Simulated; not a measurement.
# CdCeGd2Zn2, PBE: a self-consistent calculation at fixed positions

Program: an electronic-structure code (development build), plane waves with its own PAW datasets. The cell is a stack of two films. It was generated, and needn't be a real material.

## Input

Lengths are in Å, energies in eV and positions fractional. Keys for the starting density, mixing and convergence are left out.

```yaml
crystal:
  lattice:
    - [3.851761, -0.009284, 0.012454]
    - [0.009284, -3.820907, 0.002187]
    - [0.039236, -0.006889, 12.20483]
  atoms:
    - { symbol: Cd, position: [0.365232, 0.162255, 0.083074] }
    - { symbol: Ce, position: [0.9238, 0.564338, 0.255337] }
    - { symbol: Gd, position: [0.817852, 0.718222, 0.611711] }
    - { symbol: Gd, position: [0.780728, 0.778299, 0.911595] }
    - { symbol: Zn, position: [0.369177, 0.311363, 0.463706] }
    - { symbol: Zn, position: [0.291057, 0.258556, 0.742818] }
kpoints:
  mp_grid: { grid: [5, 5, 2], shift: [0.0, 0.0, 0.0] }
magnetization:
  spin_polarized: false
scf:
  occupations: { method: fermi_dirac, width: 0.0144 }
  lower_state_search: "off"
hamiltonian:
  pseudopotentials: { kind: paw }
  xc: pbe
basis:
  ecutwfc: 420
```

## Result

- Free energy: -40118.2184 eV per cell, -6686.3697 eV per atom (its zero depends on the PAW datasets)
- Energy extrapolated to zero smearing: -40118.2052 eV per cell
- Valence electrons: 92
- k-points at the start of the run: 26
- Spin: not polarised

Electrons near each atom are the smooth valence density's integral over a sphere (radii in Å: Cd 1.40, Ce 1.40, Gd 1.40, Zn 1.40). The spheres may overlap, only waves up to 11 Å⁻¹ are summed, and the values aren't ionic charges.

| Atom | Electrons |
|---|---|
| Cd 1 | 18.78 |
| Ce 2 | 9.24 |
| Gd 3 | 15.81 |
| Gd 4 | 15.77 |
| Zn 5 | 11.04 |
| Zn 6 | 11.11 |

Long-wave Fourier components of the smooth valence density, as its integral over the cell times exp(-iG·r), in electrons:

| h k l | d, Å | Re | Im |
|---|---|---|---|
| 0 0 1 | 12.205 | 6.05 | 8.38 |
| 0 0 2 | 6.102 | 8.13 | -12.5 |
| 0 0 3 | 4.068 | -0.11 | -0.93 |
| 1 0 0 | 3.852 | -5.97 | -1.17 |
| 0 1 0 | 3.821 | -2.09 | -4.50 |
| 1 0 1 | 3.680 | -13.4 | 2.02 |
| 1 0 -1 | 3.666 | 4.46 | -4.41 |
| 0 1 1 | 3.647 | 3.45 | 0.04 |
| 0 1 -1 | 3.645 | 24.9 | -2.76 |
| 1 0 2 | 3.267 | -17.8 | 4.93 |
| 1 0 -2 | 3.248 | -3.62 | -1.71 |
| 0 1 2 | 3.240 | -0.41 | -4.06 |
| 0 1 -2 | 3.237 | 13.2 | 4.24 |
| 0 0 4 | 3.051 | -5.09 | 0.86 |

This state isn't known to be the ground state.
